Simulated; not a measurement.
# RhLiO2, r2SCAN: a self-consistent calculation at fixed positions

Program: an electronic-structure code (development build), plane waves with its own PAW datasets. The cell is strained, with displaced atoms. It was generated, and needn't be a real material.

## Input

Lengths are in Å, energies in eV and positions fractional. Keys for the starting density, mixing and convergence are left out.

```yaml
crystal:
  lattice:
    - [3.056168, -0.020968, 0.001006]
    - [-1.546243, 2.72424, 0.0371]
    - [-1.53255, 0.983603, 5.033474]
  atoms:
    - { symbol: Rh, position: [0.026425, 0.980439, 0.026922] }
    - { symbol: Li, position: [0.573682, 0.458455, 0.502954] }
    - { symbol: O, position: [0.262303, 0.668894, 0.804577] }
    - { symbol: O, position: [0.843381, 0.269473, 0.259368] }
kpoints:
  mp_grid: { grid: [7, 7, 4], shift: [0.0, 0.5, 0.5] }
magnetization:
  spin_polarized: false
scf:
  occupations: { method: cold, width: 0.1034 }
  lower_state_search: "off"
hamiltonian:
  pseudopotentials: { kind: paw }
  xc: r2scan
basis:
  ecutwfc: 500
```

## Result

- Free energy: -7757.5928 eV per cell, -1939.3982 eV per atom (its zero depends on the PAW datasets)
- Energy extrapolated to zero smearing: -7757.5928 eV per cell
- Valence electrons: 32
- k-points at the start of the run: 98
- Spin: not polarised

Electrons near each atom are the smooth valence density's integral over a sphere (radii in Å: Rh 1.40, Li 1.40, O 0.95). The spheres may overlap, only waves up to 11 Å⁻¹ are summed, and the values aren't ionic charges.

| Atom | Electrons |
|---|---|
| Rh 1 | 16.41 |
| Li 2 | 2.91 |
| O 3 | 5.65 |
| O 4 | 5.67 |

Long-wave Fourier components of the smooth valence density, as the integral over the cell of the density times exp(-iG·r), in electrons:

| h k l | d, Å | Re | Im |
|---|---|---|---|
| 0 0 1 | 5.020 | 13.0 | -2.64 |
| 0 1 0 | 2.657 | 5.32 | 0.23 |
| 1 -1 -1 | 2.643 | 7.49 | 0.18 |
| 1 0 0 | 2.614 | 9.65 | -1.44 |
| 0 1 1 | 2.575 | 3.05 | 0.05 |
| 1 -1 0 | 2.513 | 3.16 | 0.24 |
| 0 0 2 | 2.510 | 3.27 | -0.10 |
| 1 0 -1 | 2.486 | 3.33 | 0.24 |
| 1 -1 -2 | 2.196 | 15.4 | -1.43 |
| 1 0 1 | 2.180 | 14.2 | -6.57 |
| 0 1 -1 | 2.173 | 14.2 | 4.90 |
| 0 1 2 | 2.044 | 5.62 | -1.88 |
| 1 -1 1 | 1.989 | 4.04 | -1.17 |
| 1 0 -2 | 1.975 | 2.16 | 1.54 |

This state isn't known to be the ground state.
